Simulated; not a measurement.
# Ag2In, RPBE: a self-consistent calculation at fixed positions

Program: an electronic-structure code (development build), plane waves with its own PAW datasets. The cell is a crystal's, with a point defect. It was generated, and needn't be a real material.

## Input

Lengths are in Å, energies in eV and positions fractional. Keys for the starting density, mixing and convergence are left out.

```yaml
crystal:
  lattice:
    - [-0.00056, 3.710045, 3.505569]
    - [3.46326, 0.020677, 3.484332]
    - [3.561087, 3.786634, -0.07715]
  atoms:
    - { symbol: Ag, position: [0.259722, 0.327486, 0.182075] }
    - { symbol: Ag, position: [0.734523, 0.736237, 0.795444] }
    - { symbol: In, position: [0.060049, 0.99183, 0.984797] }
kpoints:
  mp_grid: { grid: [4, 5, 4], shift: [0.5, 0.0, 0.5] }
magnetization:
  spin_polarized: false
scf:
  occupations: { method: methfessel_paxton, width: 0.0191 }
  lower_state_search: "off"
hamiltonian:
  pseudopotentials: { kind: paw }
  xc: rpbe
basis:
  ecutwfc: 420
```

## Result

- Free energy: -20802.4111 eV per cell, -6934.1370 eV per atom (its zero depends on the PAW datasets)
- Energy extrapolated to zero smearing: -20802.4111 eV per cell
- Valence electrons: 51
- k-points at the start of the run: 40
- Spin: not polarised

Electrons near each atom are the smooth valence density's integral over a sphere (radii in Å: Ag 1.40, In 1.40). The spheres may overlap, only waves up to 11 Å⁻¹ are summed, and the values aren't ionic charges.

| Atom | Electrons |
|---|---|
| Ag 1 | 17.90 |
| Ag 2 | 17.89 |
| In 3 | 11.34 |

Long-wave Fourier components of the smooth valence density, as the integral over the cell of the density times exp(-iG·r), in electrons:

| h k l | d, Å | Re | Im |
|---|---|---|---|
| 0 0 1 | 4.243 | 20.2 | 1.67 |
| 1 0 0 | 4.128 | 6.30 | -3.50 |
| 1 1 1 | 4.121 | 9.43 | -2.18 |
| 0 1 0 | 4.090 | 0.93 | 2.18 |
| 1 0 1 | 3.737 | -19.1 | -4.96 |
| 1 1 0 | 3.532 | -17.6 | 1.98 |
| 0 1 1 | 3.510 | -19.2 | 4.88 |
| 1 1 2 | 2.593 | 27.6 | -1.74 |
| 0 1 -1 | 2.586 | 23.8 | -5.09 |
| 2 1 1 | 2.548 | 27.1 | -5.69 |
| 1 -1 0 | 2.525 | 26.7 | 2.03 |
| 1 0 -1 | 2.525 | 25.5 | -3.95 |
| 1 2 1 | 2.456 | 25.4 | -7.35 |
| 1 0 2 | 2.261 | -5.94 | -2.92 |

This state isn't known to be the ground state.
